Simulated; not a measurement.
# Co2C2O6, PBE +U: a self-consistent calculation at fixed positions

Program: an electronic-structure code (development build), plane waves with its own PAW datasets. The cell is strained, with displaced atoms. It was generated, and needn't be a real material.

## Input

Lengths are in Å, energies in eV and positions fractional. Keys for the starting density, mixing and convergence are left out.

```yaml
crystal:
  lattice:
    - [4.784542, -0.240937, -0.053753]
    - [-2.600929, 4.2631, 0.184009]
    - [0.081595, -2.567627, 4.975435]
  atoms:
    - { symbol: Co, position: [0.995728, 0.988044, 0.998379] }
    - { symbol: Co, position: [0.491876, 0.001309, 0.497748] }
    - { symbol: C, position: [0.259346, 0.509483, 0.745645] }
    - { symbol: C, position: [0.752011, 0.497916, 0.242396] }
    - { symbol: O, position: [0.530016, 0.508951, 0.754434] }
    - { symbol: O, position: [0.254857, 0.786922, 0.748798] }
    - { symbol: O, position: [0.976464, 0.211718, 0.754635] }
    - { symbol: O, position: [0.474738, 0.507577, 0.252583] }
    - { symbol: O, position: [0.760545, 0.228741, 0.246352] }
    - { symbol: O, position: [0.036897, 0.779353, 0.248004] }
kpoints:
  mp_grid: { grid: [5, 5, 4], shift: [0.0, 0.5, 0.0] }
magnetization:
  spin_polarized: false
scf:
  occupations: { method: cold, width: 0.039 }
  lower_state_search: "off"
hamiltonian:
  pseudopotentials: { kind: paw }
  xc: pbe
  hubbard:
    projectors: all-electron-ortho-atomic
    sites: [{ species: Co, l: d, u_eff: 1.82 }]
basis:
  ecutwfc: 420
```

## Result

- Free energy: -14150.0557 eV per cell, -1415.0056 eV per atom (its zero depends on the PAW datasets)
- Energy extrapolated to zero smearing: -14150.0559 eV per cell
- Valence electrons: 78
- k-points at the start of the run: 51
- Spin: not polarised

Electrons near each atom are the smooth valence density's integral over a sphere (radii in Å: Co 1.39, C 1.06, O 0.95). The spheres may overlap, only waves up to 11 Å⁻¹ are summed, and the values aren't ionic charges.

| Atom | Electrons |
|---|---|
| Co 1 | 16.37 |
| Co 2 | 16.39 |
| C 3 | 5.27 |
| C 4 | 5.38 |
| O 5 | 5.89 |
| O 6 | 5.79 |
| O 7 | 5.82 |
| O 8 | 5.80 |
| O 9 | 5.80 |
| O 10 | 5.94 |

Eigenvalues of the Hubbard occupation matrices (for one spin):

- Co 1 3d: 0.35 0.45 0.99 0.99 0.99
- Co 2 3d: 0.27 0.54 0.99 0.99 0.99

Long-wave Fourier components of the smooth valence density, as the integral over the cell of the density times exp(-iG·r), in electrons:

| h k l | d, Å | Re | Im |
|---|---|---|---|
| 0 0 1 | 5.069 | 0.42 | -0.07 |
| 1 -1 0 | 4.211 | 0.22 | -1.16 |
| 0 1 -1 | 3.902 | 0.20 | 0.19 |
| 1 0 0 | 3.851 | 0.00 | -0.60 |
| 0 1 0 | 3.740 | 16.5 | 1.50 |
| 1 -1 1 | 3.668 | 16.2 | 1.19 |
| 1 0 -1 | 3.480 | 16.1 | 1.58 |
| 1 -1 -1 | 2.932 | 33.9 | -0.95 |
| 1 0 1 | 2.772 | 33.0 | 1.07 |
| 0 1 -2 | 2.695 | 31.8 | -0.17 |
| 0 1 1 | 2.538 | -0.22 | 1.31 |
| 0 0 2 | 2.534 | -3.76 | 0.55 |
| 1 -2 1 | 2.488 | 15.2 | -0.58 |
| 1 -1 2 | 2.425 | -0.52 | -0.94 |

This state isn't known to be the ground state. Spin polarisation was switched off, and a magnetic state may lie much lower.
